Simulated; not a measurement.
# Cs2PrGa2, r2SCAN: a self-consistent calculation at fixed positions

Program: an electronic-structure code (development build), plane waves with its own PAW datasets. The cell is a known structure type with other elements put in, at an estimated volume. It was generated, and needn't be a real material.

## Input

Lengths are in Å, energies in eV and positions fractional. Keys for the starting density, mixing and convergence are left out.

```yaml
crystal:
  lattice:
    - [0.0, 5.197888, 0.0]
    - [5.197888, 0.0, 0.0]
    - [2.598944, 2.598944, -6.109926]
  atoms:
    - { symbol: Cs, position: [0.75, 0.25, 0.5] }
    - { symbol: Cs, position: [0.25, 0.75, 0.5] }
    - { symbol: Pr, position: [0.0, 0.0, 0.0] }
    - { symbol: Ga, position: [0.375, 0.375, 0.25] }
    - { symbol: Ga, position: [0.625, 0.625, 0.75] }
kpoints:
  mp_grid: { grid: [4, 4, 3], shift: [0.5, 0.5, 0.0] }
magnetization:
  spin_polarized: false
scf:
  occupations: { method: fermi_dirac }
  lower_state_search: standard
hamiltonian:
  pseudopotentials: { kind: paw }
  xc: r2scan
basis:
  ecutwfc: 500
```

## Result

- Free energy: -25894.8850 eV per cell, -5178.9770 eV per atom (its zero depends on the PAW datasets)
- Energy extrapolated to zero smearing: -25894.6306 eV per cell
- Valence electrons: 57
- k-points at the start of the run: 16
- Spin: not polarised

Electrons near each atom are the smooth valence density's integral over a sphere (radii in Å: Cs 1.40, Pr 1.40, Ga 1.40). The spheres may overlap, only waves up to 11 Å⁻¹ are summed, and the values aren't ionic charges.

| Atom | Electrons |
|---|---|
| Cs 1 | 6.81 |
| Cs 2 | 6.81 |
| Pr 3 | 10.30 |
| Ga 4 | 11.91 |
| Ga 5 | 11.91 |

Long-wave Fourier components of the smooth valence density, as its integral over the cell times exp(-iG·r), in electrons:

| h k l | d, Å | Re | Im |
|---|---|---|---|
| 0 0 1 | 6.110 | -3.09 | 0.00 |
| 0 1 0 | 4.783 | -6.92 | 0.00 |
| 0 1 1 | 4.783 | -6.92 | 0.00 |
| 1 0 0 | 4.783 | -6.92 | 0.00 |
| 1 0 1 | 4.783 | -6.92 | 0.00 |
| 1 1 1 | 3.675 | 18.9 | 0.00 |
| 1 -1 0 | 3.675 | 18.9 | 0.00 |
| 0 1 2 | 3.206 | 19.5 | 0.00 |
| 0 1 -1 | 3.206 | 19.5 | 0.00 |
| 1 0 2 | 3.206 | 19.5 | 0.00 |
| 1 0 -1 | 3.206 | 19.5 | 0.00 |
| 1 1 0 | 3.150 | 12.3 | 0.00 |
| 1 1 2 | 3.150 | 12.3 | 0.00 |
| 1 -1 1 | 3.150 | 12.3 | 0.00 |

This state isn't known to be the ground state.
